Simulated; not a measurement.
# Mg2TlCl, BLYP: a self-consistent calculation at fixed positions

Program: an electronic-structure code (development build), plane waves with its own PAW datasets. The cell is a known structure type with other elements put in, at an estimated volume, with no exact symmetry. It was generated, and needn't be a real material.

## Input

Lengths are in Å, energies in eV and positions fractional. Keys for the starting density, mixing and convergence are left out.

```yaml
crystal:
  lattice:
    - [0.00948523, 3.57711103, 3.58170648]
    - [3.59671104, 0.00578971, 3.585402]
    - [3.60040057, 3.58449707, 0.00210018]
  atoms:
    - { symbol: Mg, position: [0.234451, 0.228681, 0.259872] }
    - { symbol: Mg, position: [0.750138, 0.739944, 0.728805] }
    - { symbol: Tl, position: [0.007612, 0.973765, 0.006296] }
    - { symbol: Cl, position: [0.495078, 0.484369, 0.531094] }
kpoints:
  mp_grid: { grid: [4, 4, 4], shift: [0.5, 0.0, 0.5] }
magnetization:
  spin_polarized: false
scf:
  occupations: { method: fermi_dirac }
  lower_state_search: "off"
hamiltonian:
  pseudopotentials: { kind: paw }
  xc: blyp
basis:
  ecutwfc: 420
```

## Result

- Free energy: -16410.8634 eV per cell, -4102.7158 eV per atom (its zero depends on the PAW datasets)
- Energy extrapolated to zero smearing: -16410.8066 eV per cell
- Valence electrons: 40
- k-points at the start of the run: 32
- Spin: not polarised

Electrons near each atom are the smooth valence density's integral over a sphere (radii in Å: Mg 1.40, Tl 1.40, Cl 1.28). The spheres may overlap, only waves up to 11 Å⁻¹ are summed, and the values aren't ionic charges.

| Atom | Electrons |
|---|---|
| Mg 1 | 8.78 |
| Mg 2 | 8.78 |
| Tl 3 | 11.40 |
| Cl 4 | 6.23 |

Long-wave Fourier components of the smooth valence density, as its integral over the cell times exp(-iG·r), in electrons:

| h k l | d, Å | Re | Im |
|---|---|---|---|
| 1 1 1 | 4.146 | 4.37 | 1.07 |
| 0 0 1 | 4.143 | 2.67 | 0.54 |
| 0 1 0 | 4.137 | 4.64 | 1.07 |
| 1 0 0 | 4.131 | 4.96 | -0.55 |
| 0 1 1 | 3.594 | -2.50 | -1.40 |
| 1 1 0 | 3.583 | -2.47 | -0.69 |
| 1 0 1 | 3.578 | -2.62 | -2.70 |
| 1 1 2 | 2.540 | 20.8 | 2.30 |
| 1 2 1 | 2.539 | 20.7 | 5.04 |
| 1 0 -1 | 2.535 | 21.1 | 0.75 |
| 0 1 -1 | 2.532 | 20.9 | 2.72 |
| 2 1 1 | 2.531 | 21.0 | 3.05 |
| 1 -1 0 | 2.531 | 21.2 | -2.00 |
| 1 2 2 | 2.169 | 1.59 | 0.90 |

This state isn't known to be the ground state.
